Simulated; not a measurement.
# Ca2Ce2F12, r2SCAN: a self-consistent calculation at fixed positions

Program: an electronic-structure code (development build), plane waves with its own PAW datasets. The cell is disordered. It was generated, and needn't be a real material.

## Input

Lengths are in Å, energies in eV and positions fractional. Keys for the starting density, mixing and convergence are left out.

```yaml
crystal:
  lattice:
    - [5.166942, -0.825241, 0.370593]
    - [0.578203, 7.55594, 1.319486]
    - [-0.436314, -1.551636, 6.050474]
  atoms:
    - { symbol: Ca, position: [0.719124, 0.20829, 0.77442] }
    - { symbol: Ca, position: [0.177337, 0.706394, 0.156219] }
    - { symbol: Ce, position: [0.187415, 0.915234, 0.682898] }
    - { symbol: Ce, position: [0.659752, 0.586143, 0.501739] }
    - { symbol: F, position: [0.192382, 0.512128, 0.798011] }
    - { symbol: F, position: [0.649584, 0.664369, 0.072998] }
    - { symbol: F, position: [0.049449, 0.372895, 0.110416] }
    - { symbol: F, position: [0.474675, 0.981241, 0.313593] }
    - { symbol: F, position: [0.980054, 0.008834, 0.298041] }
    - { symbol: F, position: [0.163915, 0.205386, 0.271344] }
    - { symbol: F, position: [0.820718, 0.210905, 0.346345] }
    - { symbol: F, position: [0.268275, 0.286656, 0.913539] }
    - { symbol: F, position: [0.731508, 0.870958, 0.190199] }
    - { symbol: F, position: [0.201702, 0.42773, 0.359301] }
    - { symbol: F, position: [0.302701, 0.328557, 0.636901] }
    - { symbol: F, position: [0.815129, 0.521435, 0.909794] }
kpoints:
  mp_grid: { grid: [4, 3, 3], shift: [0.0, 0.0, 0.0] }
magnetization:
  spin_polarized: false
scf:
  occupations: { method: fermi_dirac }
  lower_state_search: standard
hamiltonian:
  pseudopotentials: { kind: paw }
  xc: r2scan
basis:
  ecutwfc: 500
```

## Result

- Free energy: -26517.3937 eV per cell, -1657.3371 eV per atom (its zero depends on the PAW datasets)
- Energy extrapolated to zero smearing: -26517.0151 eV per cell
- Valence electrons: 128
- k-points at the start of the run: 19
- Spin: not polarised

Electrons near each atom are the smooth valence density's integral over a sphere (radii in Å: Ca 1.40, Ce 1.40, F 0.96). The spheres may overlap, only waves up to 11 Å⁻¹ are summed, and the values aren't ionic charges.

| Atom | Electrons |
|---|---|
| Ca 1 | 8.24 |
| Ca 2 | 8.31 |
| Ce 3 | 9.22 |
| Ce 4 | 9.08 |
| F 5 | 6.67 |
| F 6 | 6.69 |
| F 7 | 6.64 |
| F 8 | 6.64 |
| F 9 | 6.62 |
| F 10 | 6.56 |
| F 11 | 6.65 |
| F 12 | 6.62 |
| F 13 | 6.66 |
| F 14 | 6.64 |
| F 15 | 6.65 |
| F 16 | 6.69 |

Long-wave Fourier components of the smooth valence density, as its integral over the cell times exp(-iG·r), in electrons:

| h k l | d, Å | Re | Im |
|---|---|---|---|
| 0 1 0 | 7.649 | -11.0 | -10.9 |
| 0 0 1 | 6.237 | 1.88 | -15.1 |
| 1 0 0 | 5.230 | 12.2 | -9.18 |
| 0 1 -1 | 5.036 | -17.0 | 18.9 |
| 0 1 1 | 4.654 | -3.90 | -8.02 |
| 1 -1 0 | 4.455 | 8.56 | 13.9 |
| 1 1 0 | 4.192 | -13.1 | -3.08 |
| 1 0 1 | 4.075 | 11.1 | -5.43 |
| 1 0 -1 | 3.944 | 0.62 | 11.1 |
| 0 2 0 | 3.825 | -0.44 | 4.63 |
| 1 -1 1 | 3.761 | 14.9 | -3.20 |
| 1 1 -1 | 3.507 | -4.27 | -7.81 |
| 1 -1 -1 | 3.503 | -21.4 | 5.38 |
| 1 1 1 | 3.451 | -18.1 | 6.36 |

This state isn't known to be the ground state.
